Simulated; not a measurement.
# PdCs2Br6, PBE: a self-consistent calculation at fixed positions

Program: an electronic-structure code (development build), plane waves with its own PAW datasets. The cell is a known structure type with other elements put in, at an estimated volume. It was generated, and needn't be a real material.

## Input

Lengths are in Å, energies in eV and positions fractional. Keys for the starting density, mixing and convergence are left out.

```yaml
crystal:
  lattice:
    - [0.0, 5.047039, 5.047039]
    - [5.047039, 0.0, 5.047039]
    - [5.047039, 5.047039, 0.0]
  atoms:
    - { symbol: Pd, position: [0.0, 0.0, 0.0] }
    - { symbol: Cs, position: [0.25, 0.25, 0.25] }
    - { symbol: Cs, position: [0.75, 0.75, 0.75] }
    - { symbol: Br, position: [0.75, 0.25, 0.25] }
    - { symbol: Br, position: [0.25, 0.75, 0.25] }
    - { symbol: Br, position: [0.25, 0.75, 0.75] }
    - { symbol: Br, position: [0.75, 0.25, 0.75] }
    - { symbol: Br, position: [0.25, 0.25, 0.75] }
    - { symbol: Br, position: [0.75, 0.75, 0.25] }
kpoints:
  mp_grid: { grid: [3, 3, 3], shift: [0.0, 0.0, 0.0] }
magnetization:
  spin_polarized: false
scf:
  occupations: { method: fermi_dirac }
  lower_state_search: "off"
hamiltonian:
  pseudopotentials: { kind: paw }
  xc: pbe
basis:
  ecutwfc: 420
```

## Result

- Free energy: -35021.8046 eV per cell, -3891.3116 eV per atom (its zero depends on the PAW datasets)
- Energy extrapolated to zero smearing: -35021.7823 eV per cell
- Valence electrons: 78
- k-points at the start of the run: 4
- Spin: not polarised

Electrons near each atom are the smooth valence density's integral over a sphere (radii in Å: Pd 1.40, Cs 1.40, Br 1.40). The spheres may overlap, only waves up to 11 Å⁻¹ are summed, and the values aren't ionic charges.

| Atom | Electrons |
|---|---|
| Pd 1 | 17.26 |
| Cs 2 | 6.72 |
| Cs 3 | 6.72 |
| Br 4 | 6.05 |
| Br 5 | 6.05 |
| Br 6 | 6.05 |
| Br 7 | 6.05 |
| Br 8 | 6.05 |
| Br 9 | 6.05 |

Long-wave Fourier components of the smooth valence density, as its integral over the cell times exp(-iG·r), in electrons:

| h k l | d, Å | Re | Im |
|---|---|---|---|
| 0 0 1 | 5.828 | 15.8 | 0.00 |
| 0 1 0 | 5.828 | 15.8 | 0.00 |
| 1 0 0 | 5.828 | 15.8 | 0.00 |
| 1 1 1 | 5.828 | 15.8 | 0.00 |
| 0 1 1 | 5.047 | 13.5 | 0.00 |
| 1 0 1 | 5.047 | 13.5 | 0.00 |
| 1 1 0 | 5.047 | 13.5 | 0.00 |
| 0 1 -1 | 3.569 | 13.4 | 0.00 |
| 1 0 -1 | 3.569 | 13.4 | 0.00 |
| 1 1 2 | 3.569 | 13.4 | 0.00 |
| 1 2 1 | 3.569 | 13.4 | 0.00 |
| 1 -1 0 | 3.569 | 13.4 | 0.00 |
| 2 1 1 | 3.569 | 13.4 | 0.00 |
| 0 1 2 | 3.043 | 11.7 | 0.00 |

This state isn't known to be the ground state.
